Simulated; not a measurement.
# Cu3Be2O8, r2SCAN: a self-consistent calculation at fixed positions

Program: an electronic-structure code (development build), plane waves with its own PAW datasets. The cell is a known structure type with other elements put in, at an estimated volume. It was generated, and needn't be a real material.

## Input

Lengths are in Å, energies in eV and positions fractional. Keys for the starting density, mixing and convergence are left out.

```yaml
crystal:
  lattice:
    - [5.07179224, 0.0, 0.0]
    - [1.95129288, 4.84911496, 0.0]
    - [0.14516501, 2.3698129, 5.88889108]
  atoms:
    - { symbol: Cu, position: [0.0, 0.0, 0.0] }
    - { symbol: Cu, position: [0.2859, 0.21618, 0.31047] }
    - { symbol: Cu, position: [0.7141, 0.78382, 0.68953] }
    - { symbol: Be, position: [0.3712, 0.3538, 0.78267] }
    - { symbol: Be, position: [0.6288, 0.6462, 0.21733] }
    - { symbol: O, position: [0.8601, 0.313, 0.3408] }
    - { symbol: O, position: [0.1399, 0.687, 0.6592] }
    - { symbol: O, position: [0.31, 0.6289, 0.1652] }
    - { symbol: O, position: [0.69, 0.3711, 0.8348] }
    - { symbol: O, position: [0.2365, 0.1929, 0.0267] }
    - { symbol: O, position: [0.7635, 0.8071, 0.9733] }
    - { symbol: O, position: [0.386, 0.1686, 0.607] }
    - { symbol: O, position: [0.614, 0.8314, 0.393] }
kpoints:
  mp_grid: { grid: [4, 4, 3], shift: [0.0, 0.0, 0.5] }
magnetization:
  spin_polarized: false
scf:
  occupations: { method: fermi_dirac }
  lower_state_search: "off"
hamiltonian:
  pseudopotentials: { kind: paw }
  xc: r2scan
basis:
  ecutwfc: 500
```

## Result

- Free energy: -24617.6694 eV per cell, -1893.6669 eV per atom (its zero depends on the PAW datasets)
- Energy extrapolated to zero smearing: -24617.4498 eV per cell
- Valence electrons: 109
- k-points at the start of the run: 26
- Spin: not polarised

Electrons near each atom are the smooth valence density's integral over a sphere (radii in Å: Cu 1.40, Be 1.31, O 0.95). The spheres may overlap, only waves up to 11 Å⁻¹ are summed, and the values aren't ionic charges.

| Atom | Electrons |
|---|---|
| Cu 1 | 19.13 |
| Cu 2 | 19.05 |
| Cu 3 | 19.05 |
| Be 4 | 3.80 |
| Be 5 | 3.80 |
| O 6 | 5.49 |
| O 7 | 5.49 |
| O 8 | 5.57 |
| O 9 | 5.57 |
| O 10 | 5.63 |
| O 11 | 5.63 |
| O 12 | 5.60 |
| O 13 | 5.60 |

Long-wave Fourier components of the smooth valence density, as its integral over the cell times exp(-iG·r), in electrons:

| h k l | d, Å | Re | Im |
|---|---|---|---|
| 0 0 1 | 5.889 | 6.88 | 0.00 |
| 1 0 0 | 4.667 | 3.51 | 0.00 |
| 0 1 0 | 4.498 | 19.5 | 0.00 |
| 0 1 1 | 4.469 | -14.0 | 0.00 |
| 1 1 0 | 4.149 | -20.8 | 0.00 |
| 1 0 -1 | 3.906 | 46.0 | 0.00 |
| 1 1 1 | 3.836 | 19.7 | 0.00 |
| 1 0 1 | 3.452 | -6.82 | 0.00 |
| 1 1 -1 | 3.072 | 32.7 | 0.00 |
| 0 1 -1 | 3.065 | 33.7 | 0.00 |
| 0 1 2 | 3.037 | 41.3 | 0.00 |
| 0 0 2 | 2.944 | -4.79 | 0.00 |
| 1 -1 -1 | 2.840 | 11.4 | 0.00 |
| 1 -1 0 | 2.747 | 37.6 | 0.00 |

This state isn't known to be the ground state.
